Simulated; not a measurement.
# Be3B4Si, r2SCAN: a self-consistent calculation at fixed positions

Program: an electronic-structure code (development build), plane waves with its own PAW datasets. The cell is a crystal's, with a point defect. It was generated, and needn't be a real material.

## Input

Lengths are in Å, energies in eV and positions fractional. Keys for the starting density, mixing and convergence are left out.

```yaml
crystal:
  lattice:
    - [-0.055636, 3.109434, -0.026745]
    - [2.935329, -0.054218, -0.020829]
    - [1.486033, 1.585402, -6.695974]
  atoms:
    - { symbol: Be, position: [0.993553, 0.007963, 0.00794] }
    - { symbol: Be, position: [0.298733, 0.790423, 0.378876] }
    - { symbol: Be, position: [0.674981, 0.203443, 0.628187] }
    - { symbol: B, position: [0.40818, 0.439926, 0.134879] }
    - { symbol: B, position: [0.536198, 0.562895, 0.86091] }
    - { symbol: B, position: [0.132604, 0.636352, 0.721685] }
    - { symbol: B, position: [0.858897, 0.385631, 0.273031] }
    - { symbol: Si, position: [0.33915, 0.257703, 0.478468] }
kpoints:
  mp_grid: { grid: [6, 6, 3], shift: [0.5, 0.5, 0.0] }
magnetization:
  spin_polarized: false
scf:
  occupations: { method: fermi_dirac }
  lower_state_search: "off"
hamiltonian:
  pseudopotentials: { kind: paw }
  xc: r2scan
basis:
  ecutwfc: 500
```

## Result

- Free energy: -1531.4571 eV per cell, -191.4321 eV per atom (its zero depends on the PAW datasets)
- Energy extrapolated to zero smearing: -1531.4148 eV per cell
- Valence electrons: 22
- k-points at the start of the run: 54
- Spin: not polarised

Electrons near each atom are the smooth valence density's integral over a sphere (radii in Å: Be 1.31, B 1.15, Si 1.40). The spheres may overlap, only waves up to 11 Å⁻¹ are summed, and the values aren't ionic charges.

| Atom | Electrons |
|---|---|
| Be 1 | 1.86 |
| Be 2 | 3.54 |
| Be 3 | 3.07 |
| B 4 | 3.17 |
| B 5 | 3.13 |
| B 6 | 3.10 |
| B 7 | 3.26 |
| Si 8 | 5.47 |

Long-wave Fourier components of the smooth valence density, as its integral over the cell times exp(-iG·r), in electrons:

| h k l | d, Å | Re | Im |
|---|---|---|---|
| 0 0 1 | 6.671 | -1.35 | -0.42 |
| 0 0 2 | 3.336 | -1.33 | 0.30 |
| 1 0 1 | 3.038 | -0.11 | 0.70 |
| 1 0 0 | 3.015 | -1.51 | -1.57 |
| 0 1 1 | 2.874 | -2.94 | 1.09 |
| 0 1 0 | 2.857 | -3.57 | -0.92 |
| 1 0 2 | 2.569 | -1.57 | -0.96 |
| 1 0 -1 | 2.526 | -0.91 | 0.57 |
| 0 1 2 | 2.465 | 0.91 | -0.70 |
| 0 1 -1 | 2.433 | 0.60 | 0.39 |
| 0 0 3 | 2.224 | -0.60 | -0.27 |
| 1 -1 0 | 2.173 | -0.09 | -0.05 |
| 1 1 1 | 2.095 | -0.16 | 0.08 |
| 1 -1 1 | 2.067 | 1.02 | 0.29 |

This state isn't known to be the ground state.
